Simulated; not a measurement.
# Ir2Pr, HSE06: a self-consistent calculation at fixed positions

Program: an electronic-structure code (development build), plane waves with its own PAW datasets. The cell is a known structure type with other elements put in, at an estimated volume. It was generated, and needn't be a real material.

## Input

Lengths are in Å, energies in eV and positions fractional. Keys for the starting density, mixing and convergence are left out.

```yaml
crystal:
  lattice:
    - [3.685191, 0.0, 0.0]
    - [-1.842596, 3.191469, 0.0]
    - [0.0, 0.0, 3.685191]
  atoms:
    - { symbol: Ir, position: [0.3333, 0.6667, 0.5] }
    - { symbol: Ir, position: [0.6666, 0.3333, 0.5] }
    - { symbol: Pr, position: [0.0, 0.0, 0.0] }
kpoints:
  mp_grid: { grid: [3, 3, 3], shift: [0, 0, 0] }
magnetization:
  spin_polarized: false
scf:
  occupations: { method: fermi_dirac }
hamiltonian:
  pseudopotentials: { kind: paw }
  xc: hse06
basis:
  ecutwfc: 420
```

## Result

The hybrid ran on the mesh above. Its free energy and density were then corrected to a 6×6×5 mesh, by adding the change that a PBE run showed between the two meshes.

- Free energy: -30804.0454 eV per cell, -10268.0151 eV per atom (its zero depends on the PAW datasets)
- Valence electrons: 47
- Spin: not polarised

Electrons near each atom are the smooth valence density's integral over a sphere (radii in Å: Ir 1.40, Pr 1.40). The spheres may overlap, only waves up to 11 Å⁻¹ are summed, and the values aren't ionic charges.

| Atom | Electrons |
|---|---|
| Ir 1 | 17.93 |
| Ir 2 | 17.93 |
| Pr 3 | 11.08 |

Long-wave Fourier components of the smooth valence density, as the integral over the cell of the density times exp(-iG·r), in electrons:

| h k l | d, Å | Re | Im |
|---|---|---|---|
| 0 0 1 | 3.685 | -16.4 | 0.00 |
| 1 0 0 | 3.192 | -4.49 | 0.00 |
| 1 -1 0 | 3.192 | -4.47 | 0.00 |
| 0 1 0 | 3.192 | -4.48 | 0.00 |
| 1 0 1 | 2.413 | 11.5 | 0.00 |
| 1 0 -1 | 2.413 | 11.5 | 0.00 |
| 1 -1 1 | 2.413 | 11.5 | 0.00 |
| 1 -1 -1 | 2.413 | 11.5 | 0.00 |
| 0 1 1 | 2.413 | 11.5 | 0.00 |
| 0 1 -1 | 2.413 | 11.5 | 0.00 |
| 0 0 2 | 1.843 | 11.1 | 0.00 |
| 2 -1 0 | 1.843 | 11.3 | 0.01 |
| 1 1 0 | 1.843 | 11.4 | 0.00 |
| 1 -2 0 | 1.843 | 11.3 | 0.00 |

A later search on this cell and these settings reached a lower state, so the state above isn't the ground state. Spin polarisation was switched off, and a magnetic state may lie much lower.
